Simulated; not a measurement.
# Si2Ni2S, a composed functional: a self-consistent calculation at fixed positions

Program: an electronic-structure code (development build), plane waves with its own PAW datasets. The cell is a known structure type with other elements put in, at an estimated volume. It was generated, and needn't be a real material.

## Input

Lengths are in Å, energies in eV and positions fractional. Keys for the starting density, mixing and convergence are left out.

```yaml
crystal:
  lattice:
    - [0.0, 3.882945, 0.0]
    - [3.882945, 0.0, 0.0]
    - [1.941472, 1.941472, -4.720686]
  atoms:
    - { symbol: Si, position: [0.375, 0.375, 0.25] }
    - { symbol: Si, position: [0.625, 0.625, 0.75] }
    - { symbol: Ni, position: [0.75, 0.25, 0.5] }
    - { symbol: Ni, position: [0.25, 0.75, 0.5] }
    - { symbol: S, position: [0.0, 0.0, 0.0] }
kpoints:
  mp_grid: { grid: [3, 3, 3], shift: [0, 0, 0] }
magnetization:
  spin_polarized: false
scf:
  occupations: { method: fermi_dirac, width: 0.0392 }
hamiltonian:
  pseudopotentials: { kind: paw }
  xc: { exchange: pbe, correlation: pbe, exx: { coeff: 0.131 } }
basis:
  ecutwfc: 420
```

## Result

The hybrid ran on the mesh above. Its free energy and density were then corrected to a 5×5×4 mesh, by adding the change that a PBE run showed between the two meshes.

- Free energy: -13851.4750 eV per cell, -2770.2950 eV per atom (its zero depends on the PAW datasets)
- Valence electrons: 50
- k-points at the start of the run: 6
- Spin: not polarised

Electrons near each atom are the smooth valence density's integral over a sphere (radii in Å: Si 1.40, Ni 1.38, S 1.32). The spheres may overlap, only waves up to 11 Å⁻¹ are summed, and the values aren't ionic charges.

| Atom | Electrons |
|---|---|
| Si 1 | 3.60 |
| Si 2 | 3.60 |
| Ni 3 | 18.03 |
| Ni 4 | 18.03 |
| S 5 | 5.08 |

Long-wave Fourier components of the smooth valence density, as its integral over the cell times exp(-iG·r), in electrons:

| h k l | d, Å | Re | Im |
|---|---|---|---|
| 0 0 1 | 4.721 | -27.6 | 0.00 |
| 0 1 1 | 3.591 | 1.10 | 0.00 |
| 1 0 1 | 3.591 | 1.10 | 0.00 |
| 0 1 0 | 3.591 | 1.10 | 0.00 |
| 1 0 0 | 3.591 | 1.10 | 0.00 |
| 1 1 1 | 2.746 | -22.3 | 0.00 |
| 1 -1 0 | 2.746 | -22.3 | 0.00 |
| 0 1 2 | 2.445 | 2.25 | 0.00 |
| 0 1 -1 | 2.445 | 2.25 | 0.00 |
| 1 0 2 | 2.445 | 2.25 | 0.00 |
| 1 0 -1 | 2.445 | 2.25 | 0.00 |
| 1 1 0 | 2.373 | 25.4 | 0.00 |
| 1 1 2 | 2.373 | 25.4 | 0.00 |
| 1 -1 1 | 2.373 | 25.4 | 0.00 |

This state isn't known to be the ground state.
